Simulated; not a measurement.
# NiO, PBE0: a self-consistent calculation at fixed positions

Program: an electronic-structure code (development build), plane waves with its own PAW datasets. The cell is a known structure type with other elements put in, at an estimated volume. It was generated, and needn't be a real material.

## Input

Lengths are in Å, energies in eV and positions fractional. Keys for the starting density, mixing and convergence are left out.

```yaml
crystal:
  lattice:
    - [0.0, 2.100644, 2.100644]
    - [2.100644, 0.0, 2.100644]
    - [2.100644, 2.100644, 0.0]
  atoms:
    - { symbol: Ni, position: [0.0, 0.0, 0.0], spin: 2.0 }
    - { symbol: O, position: [0.5, 0.5, 0.5] }
kpoints:
  mp_grid: { grid: [7, 7, 7], shift: [0, 0, 0] }
magnetization:
  spin_polarized: true
scf:
  occupations: { method: fermi_dirac }
hamiltonian:
  pseudopotentials: { kind: paw }
  xc: pbe0
basis:
  ecutwfc: 420
```

## Result

- Free energy: -6405.4348 eV per cell, -3202.7174 eV per atom (its zero depends on the PAW datasets)
- Energy extrapolated to zero smearing: -6405.4348 eV per cell
- Valence electrons: 24
- k-points at the start of the run: 20
- Spin: collinear
- Total spin moment of the cell: about 2.0 μB

Electrons near each atom are the smooth valence density's integral over a sphere (radii in Å: Ni 1.38, O 0.95). The spheres may overlap, only waves up to 11 Å⁻¹ are summed, and the values aren't ionic charges. The spin moments are the program's own, from other spheres that don't overlap.

| Atom | Electrons | Spin moment, μB |
|---|---|---|
| Ni 1 | 17.52 | 1.73 |
| O 2 | 5.75 | 0.24 |

Long-wave Fourier components of the smooth valence density, as its integral over the cell times exp(-iG·r), in electrons:

| h k l | d, Å | Re | Im |
|---|---|---|---|
| 0 0 1 | 2.426 | 8.21 | 0.00 |
| 0 1 0 | 2.426 | 8.21 | 0.00 |
| 1 0 0 | 2.426 | 8.21 | 0.00 |
| 1 1 1 | 2.426 | 8.21 | 0.00 |
| 0 1 1 | 2.101 | 14.1 | 0.00 |
| 1 0 1 | 2.101 | 14.1 | 0.00 |
| 1 1 0 | 2.101 | 14.1 | 0.00 |
| 0 1 -1 | 1.485 | 9.55 | 0.00 |
| 1 0 -1 | 1.485 | 9.55 | 0.00 |
| 1 1 2 | 1.485 | 9.55 | 0.00 |
| 1 2 1 | 1.485 | 9.55 | 0.00 |
| 1 -1 0 | 1.485 | 9.55 | 0.00 |
| 2 1 1 | 1.485 | 9.55 | 0.00 |
| 0 1 2 | 1.267 | 5.07 | 0.00 |

This state isn't known to be the ground state.
